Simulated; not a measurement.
# Cs3Cl6B, PBE: a self-consistent calculation at fixed positions

Program: an electronic-structure code (development build), plane waves with its own PAW datasets. The cell is a slab in vacuum. It was generated, and needn't be a real material.

## Input

Lengths are in Å, energies in eV and positions fractional. Keys for the starting density, mixing and convergence are left out.

```yaml
crystal:
  lattice:
    - [7.563638, 0.0, 0.0]
    - [3.612582, 6.626748, 0.0]
    - [0.0, 0.0, 18.129589]
  atoms:
    - { symbol: Cs, position: [0.302256, 0.301323, 0.052206] }
    - { symbol: Cs, position: [0.992598, 0.953911, 0.217741] }
    - { symbol: Cs, position: [0.649828, 0.618854, 0.134704] }
    - { symbol: Cl, position: [0.814343, 0.817263, 0.041573] }
    - { symbol: Cl, position: [0.465812, 0.991856, 0.225466] }
    - { symbol: Cl, position: [0.481141, 0.437737, 0.229421] }
    - { symbol: Cl, position: [0.833072, 0.250853, 0.03145] }
    - { symbol: Cl, position: [0.003564, 0.449034, 0.222568] }
    - { symbol: Cl, position: [0.264731, 0.806159, 0.039405] }
    - { symbol: B, position: [0.337531, 0.26923, 0.303605] }
kpoints:
  mp_grid: { grid: [3, 3, 1], shift: [0.0, 0.5, 0.0] }
magnetization:
  spin_polarized: false
scf:
  occupations: { method: fermi_dirac }
  lower_state_search: "off"
hamiltonian:
  pseudopotentials: { kind: paw }
  xc: pbe
basis:
  ecutwfc: 420
```

## Result

- Free energy: -23651.8057 eV per cell, -2365.1806 eV per atom (its zero depends on the PAW datasets)
- Energy extrapolated to zero smearing: -23651.6411 eV per cell
- Valence electrons: 72
- k-points at the start of the run: 5
- Spin: not polarised

Electrons near each atom are the smooth valence density's integral over a sphere (radii in Å: Cs 1.40, Cl 1.28, B 1.15). The spheres may overlap, only waves up to 11 Å⁻¹ are summed, and the values aren't ionic charges.

| Atom | Electrons |
|---|---|
| Cs 1 | 6.67 |
| Cs 2 | 6.67 |
| Cs 3 | 6.76 |
| Cl 4 | 6.06 |
| Cl 5 | 6.14 |
| Cl 6 | 6.14 |
| Cl 7 | 6.05 |
| Cl 8 | 6.14 |
| Cl 9 | 6.06 |
| B 10 | 1.89 |

Long-wave Fourier components of the smooth valence density, as its integral over the cell times exp(-iG·r), in electrons:

| h k l | d, Å | Re | Im |
|---|---|---|---|
| 0 0 1 | 18.130 | 38.0 | -45.6 |
| 0 0 2 | 9.065 | -5.17 | -28.6 |
| 1 0 0 | 6.641 | -1.69 | 0.18 |
| 0 1 0 | 6.627 | -1.83 | -0.86 |
| 1 1 0 | 6.497 | -1.36 | -0.74 |
| 1 0 1 | 6.236 | 0.57 | 5.84 |
| 1 0 -1 | 6.236 | 1.92 | -0.27 |
| 0 1 1 | 6.224 | -1.36 | 5.20 |
| 0 1 -1 | 6.224 | 1.01 | -0.01 |
| 1 1 1 | 6.116 | 1.04 | 0.83 |
| 1 1 -1 | 6.116 | 2.42 | -4.89 |
| 0 0 3 | 6.043 | 2.11 | 1.87 |
| 1 0 2 | 5.357 | 7.54 | 2.95 |
| 1 0 -2 | 5.357 | -0.10 | 1.21 |

This state isn't known to be the ground state.
